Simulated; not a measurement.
# AgBr, LDA: a self-consistent calculation at fixed positions

Program: an electronic-structure code (development build), plane waves with its own PAW datasets. The cell is a known structure type with other elements put in, at an estimated volume. It was generated, and needn't be a real material.

## Input

Lengths are in Å, energies in eV and positions fractional. Keys for the starting density, mixing and convergence are left out.

```yaml
crystal:
  lattice:
    - [0.0, 3.003703, 3.003703]
    - [3.003703, 0.0, 3.003703]
    - [3.003703, 3.003703, 0.0]
  atoms:
    - { symbol: Ag, position: [0.25, 0.25, 0.25] }
    - { symbol: Br, position: [0.0, 0.0, 0.0] }
kpoints:
  mp_grid: { grid: [5, 5, 5], shift: [0.0, 0.0, 0.0] }
magnetization:
  spin_polarized: false
scf:
  occupations: { method: fermi_dirac }
  lower_state_search: "off"
hamiltonian:
  pseudopotentials: { kind: paw }
  xc: lda
basis:
  ecutwfc: 420
```

## Result

- Free energy: -10152.4059 eV per cell, -5076.2030 eV per atom (its zero depends on the PAW datasets)
- Energy extrapolated to zero smearing: -10152.4053 eV per cell
- Valence electrons: 26
- k-points at the start of the run: 10
- Spin: not polarised

Electrons near each atom are the smooth valence density's integral over a sphere (radii in Å: Ag 1.40, Br 1.40). The spheres may overlap, only waves up to 11 Å⁻¹ are summed, and the values aren't ionic charges.

| Atom | Electrons |
|---|---|
| Ag 1 | 18.07 |
| Br 2 | 6.17 |

Long-wave Fourier components of the smooth valence density, as its integral over the cell times exp(-iG·r), in electrons:

| h k l | d, Å | Re | Im |
|---|---|---|---|
| 0 0 1 | 3.468 | 3.57 | -13.9 |
| 0 1 0 | 3.468 | 3.57 | -13.9 |
| 1 0 0 | 3.468 | 3.57 | -13.9 |
| 1 1 1 | 3.468 | 3.57 | 13.9 |
| 0 1 1 | 3.004 | -9.82 | 0.00 |
| 1 0 1 | 3.004 | -9.82 | 0.00 |
| 1 1 0 | 3.004 | -9.82 | 0.00 |
| 1 2 1 | 2.124 | 10.1 | 0.00 |
| 2 1 1 | 2.124 | 10.1 | 0.00 |
| 0 1 -1 | 2.124 | 10.1 | 0.00 |
| 1 0 -1 | 2.124 | 10.1 | 0.00 |
| 1 1 2 | 2.124 | 10.1 | 0.00 |
| 1 -1 0 | 2.124 | 10.1 | 0.00 |
| 0 1 2 | 1.811 | 0.38 | 7.24 |

This state isn't known to be the ground state.
